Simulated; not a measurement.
# Si4N6Sr2, PBE: a self-consistent calculation at fixed positions

Program: an electronic-structure code (development build), plane waves with its own PAW datasets. The cell is a slab in vacuum. It was generated, and needn't be a real material.

## Input

Lengths are in Å, energies in eV and positions fractional. Keys for the starting density, mixing and convergence are left out.

```yaml
crystal:
  lattice:
    - [5.123779, 0.0, 0.0]
    - [-0.051675, -5.900029, 0.0]
    - [0.0, 0.0, 14.946155]
  atoms:
    - { symbol: Si, position: [0.037592, 0.705576, 0.241873] }
    - { symbol: Si, position: [0.513648, 0.020893, 0.249422] }
    - { symbol: Si, position: [0.036891, 0.181913, 0.146143] }
    - { symbol: Si, position: [0.478249, 0.051573, 0.008004] }
    - { symbol: "N", position: [0.669808, 0.786046, 0.264843] }
    - { symbol: "N", position: [0.12074, 0.948912, 0.214002] }
    - { symbol: "N", position: [0.658198, 0.08396, 0.123862] }
    - { symbol: "N", position: [0.133286, 0.117453, 0.032458] }
    - { symbol: "N", position: [0.520655, 0.265083, 0.314932] }
    - { symbol: "N", position: [0.02422, 0.480392, 0.17811] }
    - { symbol: Sr, position: [0.031647, 0.696556, 0.030488] }
    - { symbol: Sr, position: [0.506858, 0.565561, 0.141512] }
kpoints:
  mp_grid: { grid: [4, 3, 1], shift: [0.5, 0.5, 0.0] }
magnetization:
  spin_polarized: false
scf:
  occupations: { method: fermi_dirac }
  lower_state_search: "off"
hamiltonian:
  pseudopotentials: { kind: paw }
  xc: pbe
basis:
  ecutwfc: 420
```

## Result

- Free energy: -11933.8957 eV per cell, -994.4913 eV per atom (its zero depends on the PAW datasets)
- Energy extrapolated to zero smearing: -11933.7616 eV per cell
- Valence electrons: 66
- k-points at the start of the run: 6
- Spin: not polarised

Electrons near each atom are the smooth valence density's integral over a sphere (radii in Å: Si 1.40, N 1.02, Sr 1.40). The spheres may overlap, only waves up to 11 Å⁻¹ are summed, and the values aren't ionic charges.

| Atom | Electrons |
|---|---|
| Si 1 | 5.30 |
| Si 2 | 4.86 |
| Si 3 | 4.57 |
| Si 4 | 3.54 |
| N 5 | 5.00 |
| N 6 | 5.24 |
| N 7 | 4.80 |
| N 8 | 4.91 |
| N 9 | 4.57 |
| N 10 | 5.14 |
| Sr 11 | 8.10 |
| Sr 12 | 8.20 |

Long-wave Fourier components of the smooth valence density, as its integral over the cell times exp(-iG·r), in electrons:

| h k l | d, Å | Re | Im |
|---|---|---|---|
| 0 0 1 | 14.946 | 30.6 | -43.2 |
| 0 0 2 | 7.473 | -8.48 | -23.2 |
| 0 1 0 | 5.900 | 4.09 | 4.40 |
| 0 1 1 | 5.488 | 4.69 | 2.37 |
| 0 1 -1 | 5.488 | -1.02 | 4.59 |
| 1 0 0 | 5.124 | 0.88 | -0.99 |
| 0 0 3 | 4.982 | -1.61 | 0.59 |
| 1 0 1 | 4.847 | 9.20 | -1.16 |
| 1 0 -1 | 4.847 | 5.03 | -6.83 |
| 0 1 2 | 4.631 | 3.85 | 0.87 |
| 0 1 -2 | 4.631 | -1.71 | -3.96 |
| 1 0 2 | 4.226 | 5.47 | -10.0 |
| 1 0 -2 | 4.226 | 8.22 | -0.07 |
| 1 -1 0 | 3.885 | 1.02 | -6.08 |

This state isn't known to be the ground state.
